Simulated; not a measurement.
# B2I2O2, r2SCAN: a self-consistent calculation at fixed positions

Program: an electronic-structure code (development build), plane waves with its own PAW datasets. The cell is a known structure type with other elements put in, at an estimated volume, with no exact symmetry. It was generated, and needn't be a real material.

## Input

Lengths are in Å, energies in eV and positions fractional. Keys for the starting density, mixing and convergence are left out.

```yaml
crystal:
  lattice:
    - [3.45952082, -0.00040343, -0.0005416]
    - [-0.00040343, 3.44847703, -0.00433784]
    - [-0.00128895, -0.01032972, 8.23147302]
  atoms:
    - { symbol: B, position: [0.744598, 0.725994, 0.38286] }
    - { symbol: B, position: [0.279699, 0.253559, 0.618547] }
    - { symbol: I, position: [0.246204, 0.264528, 0.17277] }
    - { symbol: I, position: [0.779099, 0.741082, 0.830406] }
    - { symbol: O, position: [0.736401, 0.250677, 0.514874] }
    - { symbol: O, position: [0.227794, 0.775092, 0.487708] }
kpoints:
  mp_grid: { grid: [5, 5, 3], shift: [0.5, 0.0, 0.5] }
magnetization:
  spin_polarized: false
scf:
  occupations: { method: gaussian, width: 0.016 }
  lower_state_search: "off"
hamiltonian:
  pseudopotentials: { kind: paw }
  xc: r2scan
basis:
  ecutwfc: 500
```

## Result

- Free energy: -16496.7203 eV per cell, -2749.4534 eV per atom (its zero depends on the PAW datasets)
- Energy extrapolated to zero smearing: -16496.7196 eV per cell
- Valence electrons: 52
- k-points at the start of the run: 38
- Spin: not polarised

Electrons near each atom are the smooth valence density's integral over a sphere (radii in Å: B 1.15, I 1.40, O 0.95). The spheres may overlap, only waves up to 11 Å⁻¹ are summed, and the values aren't ionic charges.

| Atom | Electrons |
|---|---|
| B 1 | 2.06 |
| B 2 | 2.10 |
| I 3 | 14.97 |
| I 4 | 14.97 |
| O 5 | 5.56 |
| O 6 | 5.54 |

Long-wave Fourier components of the smooth valence density, as its integral over the cell times exp(-iG·r), in electrons:

| h k l | d, Å | Re | Im |
|---|---|---|---|
| 0 0 1 | 8.232 | -0.46 | -0.04 |
| 0 0 2 | 4.116 | -3.41 | 0.11 |
| 1 0 0 | 3.459 | 2.26 | -0.13 |
| 0 1 0 | 3.449 | -1.19 | -0.05 |
| 1 0 -1 | 3.190 | 18.6 | -1.21 |
| 1 0 1 | 3.189 | -16.6 | 1.32 |
| 0 1 -1 | 3.183 | 14.9 | -0.13 |
| 0 1 1 | 3.178 | -17.4 | 0.64 |
| 0 0 3 | 2.744 | -25.2 | 0.73 |
| 1 0 -2 | 2.649 | 14.3 | -1.06 |
| 1 0 2 | 2.648 | -15.9 | 1.86 |
| 0 1 -2 | 2.647 | 19.2 | 0.01 |
| 0 1 2 | 2.640 | -16.5 | 0.53 |
| 1 -1 0 | 2.443 | 10.2 | -2.65 |

This state isn't known to be the ground state.
